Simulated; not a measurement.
# Ba2, a composed functional: a self-consistent calculation at fixed positions

Program: an electronic-structure code (development build), plane waves with its own PAW datasets. The system is an isolated atom, molecule or cluster in a periodic box.

## Input

Lengths are in Å, energies in eV and positions fractional. Keys for the starting density, mixing and convergence are left out.

```yaml
crystal:
  lattice:
    - [14.976736, 0.0, 0.0]
    - [0.0, 11.362011, 0.0]
    - [0.0, 0.0, 12.543199]
  atoms:
    - { symbol: Ba, position: [0.624812502, 0.490217837, 0.455072118], spin: 1.0 }
    - { symbol: Ba, position: [0.375187498, 0.509782163, 0.544927882], spin: 1.0 }
kpoints:
  mp_grid: { grid: [1, 1, 1], shift: [0.0, 0.0, 0.0] }
magnetization:
  spin_polarized: true
scf:
  occupations: { method: fermi_dirac }
hamiltonian:
  pseudopotentials: { kind: paw }
  xc:
    exchange: { pbe: { weight: 1.0, kappa: 1.277, mu: 0.2616 } }
    correlation: pbe
basis:
  ecutwfc: 420
```

## Result

- Free energy: -11997.4545 eV per cell, -5998.7273 eV per atom (its zero depends on the PAW datasets)
- Energy extrapolated to zero smearing: -11997.3363 eV per cell
- Valence electrons: 20
- k-points at the start of the run: 1
- Spin: collinear
- Total spin moment of the cell: about 1.0 μB

Electrons near each atom are the smooth valence density's integral over a sphere (radii in Å: Ba 1.40). The spheres may overlap, only waves up to 11 Å⁻¹ are summed, and the values aren't ionic charges. The spin moments are the program's own, from other spheres that don't overlap.

| Atom | Electrons | Spin moment, μB |
|---|---|---|
| Ba 1 | 7.31 | 0.28 |
| Ba 2 | 7.31 | 0.28 |

Long-wave Fourier components of the smooth valence density, as its integral over the cell times exp(-iG·r), in electrons:

| h k l | d, Å | Re | Im |
|---|---|---|---|
| 1 0 0 | 14.977 | -13.4 | 0.00 |
| 0 0 1 | 12.543 | -17.6 | 0.00 |
| 0 1 0 | 11.362 | -18.0 | 0.00 |
| 1 0 1 | 9.616 | 15.2 | 0.00 |
| 1 0 -1 | 9.616 | 8.57 | 0.00 |
| 1 1 0 | 9.052 | 12.9 | 0.00 |
| 1 -1 0 | 9.052 | 11.4 | 0.00 |
| 0 1 1 | 8.421 | 15.7 | 0.00 |
| 0 1 -1 | 8.421 | 16.3 | 0.00 |
| 2 0 0 | 7.488 | 0.47 | 0.00 |
| 1 1 1 | 7.340 | -14.4 | 0.00 |
| 1 1 -1 | 7.340 | -8.61 | 0.00 |
| 1 -1 1 | 7.340 | -13.4 | 0.00 |
| 1 -1 -1 | 7.340 | -6.95 | 0.00 |

This state isn't known to be the ground state.
